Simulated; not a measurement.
# SeF3, a composed functional: a self-consistent calculation at fixed positions

Program: an electronic-structure code (development build), plane waves with its own PAW datasets. The system is an isolated atom, molecule or cluster in a periodic box.

## Input

Lengths are in Å, energies in eV and positions fractional. Keys for the starting density, mixing and convergence are left out.

```yaml
crystal:
  lattice:
    - [12.959053, 0.0, 0.0]
    - [0.0, 12.959053, 0.0]
    - [0.0, 0.0, 12.959053]
  atoms:
    - { symbol: Se, position: [0.5, 0.5, 0.5] }
    - { symbol: F, position: [0.614418427, 0.5, 0.547005014] }
    - { symbol: F, position: [0.442790786, 0.599089265, 0.547005014] }
    - { symbol: F, position: [0.442790786, 0.400910735, 0.547005014] }
kpoints:
  mp_grid: { grid: [1, 1, 1], shift: [0, 0, 0] }
magnetization:
  spin_polarized: false
scf:
  occupations: { method: fermi_dirac, width: 0.0163 }
hamiltonian:
  pseudopotentials: { kind: paw }
  xc: { exchange: pbe, correlation: pbe, exx: { coeff: 0.183 } }
total_charge: 1
basis:
  ecutwfc: 420
```

## Result

- Free energy: -7883.9791 eV per cell, -1970.9948 eV per atom (its zero depends on the PAW datasets)
- Valence electrons: 36
- k-points at the start of the run: 1
- Spin: not polarised

Electrons near each atom are the smooth valence density's integral over a sphere (radii in Å: Se 1.40, F 0.96). The spheres may overlap, only waves up to 11 Å⁻¹ are summed, and the values aren't ionic charges.

| Atom | Electrons |
|---|---|
| Se 1 | 17.91 |
| F 2 | 6.82 |
| F 3 | 6.82 |
| F 4 | 6.82 |

Long-wave Fourier components of the smooth valence density, as its integral over the cell times exp(-iG·r), in electrons:

| h k l | d, Å | Re | Im |
|---|---|---|---|
| 0 0 1 | 12.959 | -34.5 | 6.01 |
| 0 1 0 | 12.959 | -32.8 | 0.00 |
| 1 0 0 | 12.959 | -32.8 | -0.31 |
| 0 1 1 | 9.163 | 31.4 | -5.17 |
| 0 1 -1 | 9.163 | 31.4 | 5.17 |
| 1 0 1 | 9.163 | 31.5 | -4.88 |
| 1 0 -1 | 9.163 | 31.3 | 5.47 |
| 1 1 0 | 9.163 | 29.8 | -0.59 |
| 1 -1 0 | 9.163 | 29.8 | -0.59 |
| 1 1 1 | 7.482 | -28.5 | 4.97 |
| 1 1 -1 | 7.482 | -28.8 | -3.85 |
| 1 -1 1 | 7.482 | -28.5 | 4.97 |
| 1 -1 -1 | 7.482 | -28.8 | -3.85 |
| 0 0 2 | 6.479 | 30.2 | -11.0 |

This state isn't known to be the ground state.
